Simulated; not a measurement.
# PrO2, PBE +U: a self-consistent calculation at fixed positions

Program: an electronic-structure code (development build), plane waves with its own PAW datasets. The cell is a known structure type with other elements put in, at an estimated volume. It was generated, and needn't be a real material.

## Input

Lengths are in Å, energies in eV and positions fractional. Keys for the starting density, mixing and convergence are left out.

```yaml
crystal:
  lattice:
    - [0.0, 2.69447183, 2.69447183]
    - [2.69447183, 0.0, 2.69447183]
    - [2.69447183, 2.69447183, 0.0]
  atoms:
    - { symbol: Pr, position: [0.0, 0.0, 0.0], spin: 1.0 }
    - { symbol: O, position: [0.25, 0.25, 0.25] }
    - { symbol: O, position: [0.75, 0.75, 0.75] }
kpoints:
  mp_grid: { grid: [6, 6, 6], shift: [0.0, 0.0, 0.0] }
magnetization:
  spin_polarized: true
scf:
  occupations: { method: fermi_dirac, width: 0.0497 }
hamiltonian:
  pseudopotentials: { kind: paw }
  xc: pbe
  hubbard:
    projectors: all-electron-ortho-atomic
    sites: [{ species: Pr, l: f, u_eff: 3.54 }]
basis:
  ecutwfc: 420
```

## Result

- Free energy: -8072.5035 eV per cell, -2690.8345 eV per atom (its zero depends on the PAW datasets)
- Energy extrapolated to zero smearing: -8072.5035 eV per cell
- Valence electrons: 25
- k-points at the start of the run: 112 (the crystal's symmetry wasn't imposed)
- Spin: collinear
- Total spin moment of the cell: about 1.0 μB

Electrons near each atom are the smooth valence density's integral over a sphere (radii in Å: Pr 1.40, O 0.95). The spheres may overlap, only waves up to 11 Å⁻¹ are summed, and the values aren't ionic charges. The spin moments are the program's own, from other spheres that don't overlap.

| Atom | Electrons | Spin moment, μB |
|---|---|---|
| Pr 1 | 10.49 | 1.06 |
| O 2 | 5.70 | -0.06 |
| O 3 | 5.70 | -0.06 |

Eigenvalues of the Hubbard occupation matrices (spin up; spin down):

- Pr 1 4f: 0.04 0.04 0.07 0.07 0.09 0.17 1.00; 0.02 0.03 0.03 0.05 0.05 0.05 0.13

Long-wave Fourier components of the smooth valence density, as its integral over the cell times exp(-iG·r), in electrons:

| h k l | d, Å | Re | Im |
|---|---|---|---|
| 0 0 1 | 3.111 | 5.82 | 0.00 |
| 0 1 0 | 3.111 | 5.82 | 0.00 |
| 1 0 0 | 3.111 | 5.82 | 0.00 |
| 1 1 1 | 3.111 | 5.82 | 0.00 |
| 0 1 1 | 2.695 | -3.81 | 0.00 |
| 1 0 1 | 2.695 | -3.79 | 0.00 |
| 1 1 0 | 2.695 | -3.79 | 0.00 |
| 1 2 1 | 1.905 | 7.58 | 0.00 |
| 2 1 1 | 1.905 | 7.54 | 0.00 |
| 0 1 -1 | 1.905 | 7.54 | 0.00 |
| 1 0 -1 | 1.905 | 7.58 | 0.00 |
| 1 1 2 | 1.905 | 7.58 | 0.00 |
| 1 -1 0 | 1.905 | 7.58 | 0.00 |
| 0 1 2 | 1.625 | 0.84 | 0.00 |

This state isn't known to be the ground state. An open f shell has many self-consistent states, and a run often ends in a higher one.
